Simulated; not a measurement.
# Li2O8P2Ni2, PBE: a self-consistent calculation at fixed positions

Program: an electronic-structure code (development build), plane waves with its own PAW datasets. The cell is strained, with displaced atoms. It was generated, and needn't be a real material.

## Input

Lengths are in Å, energies in eV and positions fractional. Keys for the starting density, mixing and convergence are left out.

```yaml
crystal:
  lattice:
    - [2.866044, 4.026138, 0.055019]
    - [2.722759, -3.931675, -0.046662]
    - [-0.009551, -0.07662, -5.824316]
  atoms:
    - { symbol: Li, position: [0.686377, 0.335395, 0.741613] }
    - { symbol: Li, position: [0.316085, 0.685243, 0.252349] }
    - { symbol: O, position: [0.230125, 0.748184, 0.960374] }
    - { symbol: O, position: [0.758127, 0.233097, 0.452143] }
    - { symbol: O, position: [0.751803, 0.253698, 0.045917] }
    - { symbol: O, position: [0.245661, 0.74393, 0.541989] }
    - { symbol: P, position: [0.357863, 0.655549, 0.751848] }
    - { symbol: P, position: [0.650256, 0.349757, 0.242539] }
    - { symbol: O, position: [0.677882, 0.752283, 0.749042] }
    - { symbol: O, position: [0.313883, 0.244959, 0.24274] }
    - { symbol: O, position: [0.761512, 0.692072, 0.259068] }
    - { symbol: O, position: [0.236579, 0.30648, 0.747176] }
    - { symbol: Ni, position: [0.988901, 0.97913, 0.003488] }
    - { symbol: Ni, position: [0.983437, 0.994533, 0.50422] }
kpoints:
  mp_grid: { grid: [4, 4, 3], shift: [0.5, 0.0, 0.0] }
magnetization:
  spin_polarized: false
scf:
  occupations: { method: fermi_dirac }
  lower_state_search: "off"
hamiltonian:
  pseudopotentials: { kind: paw }
  xc: pbe
basis:
  ecutwfc: 420
```

## Result

- Free energy: -18142.4645 eV per cell, -1295.8903 eV per atom (its zero depends on the PAW datasets)
- Energy extrapolated to zero smearing: -18142.3082 eV per cell
- Valence electrons: 100
- k-points at the start of the run: 24
- Spin: not polarised

Electrons near each atom are the smooth valence density's integral over a sphere (radii in Å: Li 1.40, O 0.95, P 1.39, Ni 1.38). The spheres may overlap, only waves up to 11 Å⁻¹ are summed, and the values aren't ionic charges.

| Atom | Electrons |
|---|---|
| Li 1 | 3.83 |
| Li 2 | 4.05 |
| O 3 | 5.98 |
| O 4 | 6.02 |
| O 5 | 6.09 |
| O 6 | 6.05 |
| P 7 | 10.58 |
| P 8 | 10.71 |
| O 9 | 5.97 |
| O 10 | 5.86 |
| O 11 | 5.91 |
| O 12 | 5.86 |
| Ni 13 | 17.65 |
| Ni 14 | 17.75 |

Long-wave Fourier components of the smooth valence density, as its integral over the cell times exp(-iG·r), in electrons:

| h k l | d, Å | Re | Im |
|---|---|---|---|
| 0 0 1 | 5.823 | -0.12 | -0.34 |
| 1 0 0 | 4.648 | 23.3 | 2.67 |
| 0 1 0 | 4.498 | 22.2 | 2.71 |
| 1 -1 0 | 3.976 | 23.7 | 0.37 |
| 1 0 -1 | 3.663 | -5.77 | -0.82 |
| 1 0 1 | 3.603 | 6.10 | -0.94 |
| 0 1 1 | 3.582 | -6.33 | 0.58 |
| 0 1 -1 | 3.538 | 5.32 | 1.27 |
| 1 -1 -1 | 3.324 | 8.28 | -3.81 |
| 1 -1 1 | 3.245 | -8.34 | -2.65 |
| 0 0 2 | 2.911 | 17.7 | -1.70 |
| 1 1 0 | 2.793 | 32.9 | 4.64 |
| 1 1 -1 | 2.521 | -1.10 | 1.04 |
| 1 1 1 | 2.516 | 1.00 | 0.63 |

This state isn't known to be the ground state.
